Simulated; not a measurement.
# KYb2F7, a composed functional: a self-consistent calculation at fixed positions

Program: an electronic-structure code (development build), plane waves with its own PAW datasets. The cell is a slab in vacuum. It was generated, and needn't be a real material.

## Input

Lengths are in Å, energies in eV and positions fractional. Keys for the starting density, mixing and convergence are left out.

```yaml
crystal:
  lattice:
    - [6.338947, 0.0, 0.0]
    - [-2.86816, 5.785751, 0.0]
    - [0.0, 0.0, 19.54856875]
  atoms:
    - { symbol: K, position: [0.003527, 0.501651, 0.56180842] }
    - { symbol: Yb, position: [0.31405, 0.187811, 0.4586138] }
    - { symbol: Yb, position: [0.705311, 0.808061, 0.46259274] }
    - { symbol: F, position: [0.326989, 0.537101, 0.45726651] }
    - { symbol: F, position: [0.665377, 0.461967, 0.45975595] }
    - { symbol: F, position: [0.952262, 0.180487, 0.45493289] }
    - { symbol: F, position: [0.043629, 0.844668, 0.45579701] }
    - { symbol: F, position: [0.290549, 0.212057, 0.56340658] }
    - { symbol: F, position: [0.729419, 0.819714, 0.56518556] }
    - { symbol: F, position: [0.472673, 0.969921, 0.43481444] }
kpoints:
  mp_grid: { grid: [3, 3, 1], shift: [0.5, 0.0, 0.0] }
magnetization:
  spin_polarized: false
scf:
  occupations: { method: fermi_dirac, width: 0.0145 }
  lower_state_search: "off"
hamiltonian:
  pseudopotentials: { kind: paw }
  xc: { exchange: { pbe: 0.72, slater: 0.28 }, correlation: lda }
efield:
  axis: 3
  dipole_correction: true
  amplitude: 0.05
basis:
  ecutwfc: 420
```

## Result

- Free energy: -34806.8808 eV per cell, -3480.6881 eV per atom (its zero depends on the PAW datasets)
- Energy extrapolated to zero smearing: -34806.8545 eV per cell
- Valence electrons: 106
- k-points at the start of the run: 5
- Spin: not polarised

Electrons near each atom are the smooth valence density's integral over a sphere (radii in Å: K 1.40, Yb 1.40, F 0.96). The spheres may overlap, only waves up to 11 Å⁻¹ are summed, and the values aren't ionic charges.

| Atom | Electrons |
|---|---|
| K 1 | 7.77 |
| Yb 2 | 22.23 |
| Yb 3 | 22.29 |
| F 4 | 6.72 |
| F 5 | 6.76 |
| F 6 | 6.72 |
| F 7 | 6.78 |
| F 8 | 6.68 |
| F 9 | 6.70 |
| F 10 | 6.74 |

Long-wave Fourier components of the smooth valence density, as the integral over the cell of the density times exp(-iG·r), in electrons:

| h k l | d, Å | Re | Im |
|---|---|---|---|
| 0 0 1 | 19.549 | -100 | -13.0 |
| 0 0 2 | 9.774 | 84.0 | 25.0 |
| 0 0 3 | 6.516 | -60.3 | -35.3 |
| 0 1 0 | 5.786 | 12.7 | 0.50 |
| 1 0 0 | 5.679 | -9.46 | -0.31 |
| 0 1 1 | 5.548 | -11.9 | -6.20 |
| 0 1 -1 | 5.548 | -11.9 | 5.14 |
| 1 0 1 | 5.454 | 8.17 | 5.87 |
| 1 0 -1 | 5.454 | 9.89 | -5.61 |
| 1 -1 0 | 5.436 | 35.1 | -1.21 |
| 1 -1 1 | 5.237 | -34.6 | -3.28 |
| 1 -1 -1 | 5.237 | -33.0 | 5.62 |
| 0 1 2 | 4.979 | 9.78 | 11.0 |
| 0 1 -2 | 4.979 | 9.89 | -9.75 |

This state isn't known to be the ground state.
